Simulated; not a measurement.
# Cr2S4Cu2, a composed functional: a self-consistent calculation at fixed positions

Program: an electronic-structure code (development build), plane waves with its own PAW datasets. The cell is a known structure type with other elements put in, at an estimated volume. It was generated, and needn't be a real material.

## Input

Lengths are in Å, energies in eV and positions fractional. Keys for the starting density, mixing and convergence are left out.

```yaml
crystal:
  lattice:
    - [0.0, 5.25082657, 0.0]
    - [5.25082657, 0.0, 0.0]
    - [2.62541278, 2.62541278, -5.25599136]
  atoms:
    - { symbol: Cr, position: [0.5, 0.5, 0.0] }
    - { symbol: Cr, position: [0.25, 0.75, 0.5] }
    - { symbol: S, position: [0.375, 0.315, 0.75] }
    - { symbol: S, position: [0.685, 0.125, 0.25] }
    - { symbol: S, position: [0.875, 0.935, 0.75] }
    - { symbol: S, position: [0.065, 0.625, 0.25] }
    - { symbol: Cu, position: [0.0, 0.0, 0.0] }
    - { symbol: Cu, position: [0.75, 0.25, 0.5] }
kpoints:
  mp_grid: { grid: [4, 4, 4], shift: [0.0, 0.0, 0.0] }
magnetization:
  spin_polarized: false
scf:
  occupations: { method: fermi_dirac }
  lower_state_search: "off"
hamiltonian:
  pseudopotentials: { kind: paw }
  xc: { exchange: rpbe, correlation: none }
basis:
  ecutwfc: 420
```

## Result

- Free energy: -23442.8356 eV per cell, -2930.3544 eV per atom (its zero depends on the PAW datasets)
- Energy extrapolated to zero smearing: -23442.6288 eV per cell
- Valence electrons: 90
- k-points at the start of the run: 13
- Spin: not polarised

Electrons near each atom are the smooth valence density's integral over a sphere (radii in Å: Cr 1.40, S 1.32, Cu 1.40). The spheres may overlap, only waves up to 11 Å⁻¹ are summed, and the values aren't ionic charges.

| Atom | Electrons |
|---|---|
| Cr 1 | 13.12 |
| Cr 2 | 13.12 |
| S 3 | 5.66 |
| S 4 | 5.66 |
| S 5 | 5.66 |
| S 6 | 5.66 |
| Cu 7 | 19.54 |
| Cu 8 | 19.54 |

Long-wave Fourier components of the smooth valence density, as the integral over the cell of the density times exp(-iG·r), in electrons:

| h k l | d, Å | Re | Im |
|---|---|---|---|
| 0 1 0 | 4.697 | 7.47 | -7.47 |
| 0 1 1 | 4.697 | 7.47 | 7.47 |
| 1 0 0 | 4.697 | 7.47 | 7.47 |
| 1 0 1 | 4.697 | 7.47 | -7.47 |
| 1 1 0 | 3.033 | 48.0 | 10.1 |
| 1 1 2 | 3.033 | 48.0 | -10.1 |
| 1 -1 1 | 3.033 | 48.0 | 10.1 |
| 1 -1 -1 | 3.033 | 48.0 | -10.1 |
| 0 1 2 | 2.915 | 3.88 | -3.88 |
| 0 1 -1 | 2.915 | 3.88 | 3.88 |
| 1 0 2 | 2.915 | 3.88 | 3.88 |
| 1 0 -1 | 2.915 | 3.88 | -3.88 |
| 0 0 2 | 2.628 | 36.2 | 0.00 |
| 0 2 1 | 2.625 | 37.2 | 0.00 |

This state isn't known to be the ground state. Spin polarisation was switched off, and a magnetic state may lie much lower.
